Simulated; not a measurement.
# Pb2Pd4Si4, PBE with spin-orbit coupling: a self-consistent calculation at fixed positions

Program: an electronic-structure code (development build), plane waves with its own PAW datasets. The cell is a known structure type with other elements put in, then strained and with its atoms displaced. It was generated, and needn't be a real material.

## Input

Lengths are in Å, energies in eV and positions fractional. Keys for the starting density, mixing and convergence are left out.

```yaml
crystal:
  lattice:
    - [6.764749, 0.059988, -0.055789]
    - [0.059988, 7.060828, -0.120104]
    - [-0.02667, -0.057417, 3.377155]
  atoms:
    - { symbol: Pb, position: [0.982257, 0.003791, 0.935673] }
    - { symbol: Pb, position: [0.51927, 0.503172, 0.9897] }
    - { symbol: Pd, position: [0.36367, 0.901369, 0.054195] }
    - { symbol: Pd, position: [0.106898, 0.400172, 0.944973] }
    - { symbol: Pd, position: [0.607724, 0.123826, 0.001148] }
    - { symbol: Pd, position: [0.861384, 0.631251, 0.011976] }
    - { symbol: Si, position: [0.183862, 0.688445, 0.469444] }
    - { symbol: Si, position: [0.333663, 0.127606, 0.479491] }
    - { symbol: Si, position: [0.811057, 0.357062, 0.492902] }
    - { symbol: Si, position: [0.676438, 0.824406, 0.526979] }
kpoints:
  mp_grid: { grid: [3, 3, 5], shift: [0.0, 0.0, 0.0] }
magnetization:
  noncollinear: true
  spin_orbit: true
scf:
  occupations: { method: fermi_dirac, width: 0.0638 }
hamiltonian:
  pseudopotentials: { kind: paw_fr }
  xc: pbe
basis:
  ecutwfc: 420
```

## Result

- Free energy: -54328.8688 eV per cell, -5432.8869 eV per atom (its zero depends on the PAW datasets)
- Energy extrapolated to zero smearing: -54328.8408 eV per cell
- Valence electrons: 116
- k-points at the start of the run: 23
- Spin: spinor wavefunctions, with every site's spin moment under 0.01 μB

Electrons near each atom are the smooth valence density's integral over a sphere (radii in Å: Pb 1.40, Pd 1.40, Si 1.40). The spheres may overlap, only waves up to 11 Å⁻¹ are summed, and the values aren't ionic charges.

| Atom | Electrons |
|---|---|
| Pb 1 | 12.27 |
| Pb 2 | 12.33 |
| Pd 3 | 17.98 |
| Pd 4 | 17.53 |
| Pd 5 | 17.75 |
| Pd 6 | 17.87 |
| Si 7 | 3.26 |
| Si 8 | 3.73 |
| Si 9 | 3.37 |
| Si 10 | 3.38 |

Long-wave Fourier components of the smooth valence density, as its integral over the cell times exp(-iG·r), in electrons:

| h k l | d, Å | Re | Im |
|---|---|---|---|
| 0 1 0 | 7.057 | 1.07 | 1.36 |
| 1 0 0 | 6.763 | -0.63 | 3.16 |
| 1 1 0 | 4.925 | -14.0 | -1.58 |
| 1 -1 0 | 4.842 | -13.2 | -6.29 |
| 0 2 0 | 3.529 | 22.5 | -1.94 |
| 2 0 0 | 3.382 | 14.4 | 0.16 |
| 0 0 1 | 3.375 | 59.7 | 2.55 |
| 1 2 0 | 3.150 | 28.4 | -0.80 |
| 1 -2 0 | 3.107 | -29.2 | -7.58 |
| 0 1 -1 | 3.086 | -5.54 | 3.33 |
| 2 1 0 | 3.070 | -27.6 | 0.20 |
| 1 0 -1 | 3.039 | 0.00 | -4.88 |
| 2 -1 0 | 3.030 | 26.9 | 12.4 |
| 0 1 1 | 3.006 | 4.90 | -3.36 |

This state isn't known to be the ground state.
